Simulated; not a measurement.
# BiRuF6, a composed functional: a self-consistent calculation at fixed positions

Program: an electronic-structure code (development build), plane waves with its own PAW datasets. The cell is a known structure type with other elements put in, at an estimated volume. It was generated, and needn't be a real material.

## Input

Lengths are in Å, energies in eV and positions fractional. Keys for the starting density, mixing and convergence are left out.

```yaml
crystal:
  lattice:
    - [2.7371465, 4.74087729, 0.0]
    - [-2.7371465, 4.74087729, 0.0]
    - [-2.7371465, 1.58028872, 4.91244482]
  atoms:
    - { symbol: Bi, position: [0.5, 0.0, 0.5] }
    - { symbol: Ru, position: [0.0, 0.0, 0.0] }
    - { symbol: F, position: [0.238, 0.1248, 0.7609] }
    - { symbol: F, position: [0.6372, 0.4771, 0.7609] }
    - { symbol: F, position: [0.8857, 0.8763, 0.7609] }
    - { symbol: F, position: [0.762, 0.8752, 0.2391] }
    - { symbol: F, position: [0.3628, 0.5229, 0.2391] }
    - { symbol: F, position: [0.1143, 0.1237, 0.2391] }
kpoints:
  mp_grid: { grid: [4, 5, 4], shift: [0.5, 0.0, 0.5] }
magnetization:
  spin_polarized: false
scf:
  occupations: { method: fermi_dirac }
  lower_state_search: "off"
hamiltonian:
  pseudopotentials: { kind: paw }
  xc: { exchange: { rpw86: 0.31, slater: 0.69 }, correlation: pbe }
basis:
  ecutwfc: 420
```

## Result

- Free energy: -22677.8431 eV per cell, -2834.7304 eV per atom (its zero depends on the PAW datasets)
- Energy extrapolated to zero smearing: -22677.7177 eV per cell
- Valence electrons: 73
- k-points at the start of the run: 40
- Spin: not polarised

Electrons near each atom are the smooth valence density's integral over a sphere (radii in Å: Bi 1.40, Ru 1.40, F 0.96). The spheres may overlap, only waves up to 11 Å⁻¹ are summed, and the values aren't ionic charges.

| Atom | Electrons |
|---|---|
| Bi 1 | 12.71 |
| Ru 2 | 15.21 |
| F 3 | 6.68 |
| F 4 | 6.68 |
| F 5 | 6.68 |
| F 6 | 6.68 |
| F 7 | 6.68 |
| F 8 | 6.68 |

Long-wave Fourier components of the smooth valence density, as its integral over the cell times exp(-iG·r), in electrons:

| h k l | d, Å | Re | Im |
|---|---|---|---|
| 0 0 1 | 4.912 | 4.29 | 0.00 |
| 0 1 1 | 4.513 | 3.90 | 0.00 |
| 1 0 0 | 4.513 | 3.90 | 0.00 |
| 1 1 0 | 4.513 | 3.90 | 0.00 |
| 1 1 1 | 3.987 | 26.6 | 0.00 |
| 0 1 0 | 3.987 | 26.6 | 0.00 |
| 1 0 -1 | 3.987 | 26.6 | 0.00 |
| 1 0 1 | 2.909 | 12.4 | 0.00 |
| 0 1 2 | 2.909 | 12.4 | 0.00 |
| 1 1 -1 | 2.909 | 12.4 | 0.00 |
| 1 2 1 | 2.737 | 1.45 | 0.00 |
| 1 -1 -1 | 2.737 | 1.45 | 0.00 |
| 2 1 0 | 2.737 | 1.45 | 0.00 |
| 0 1 -1 | 2.503 | 0.39 | 0.00 |

This state isn't known to be the ground state.
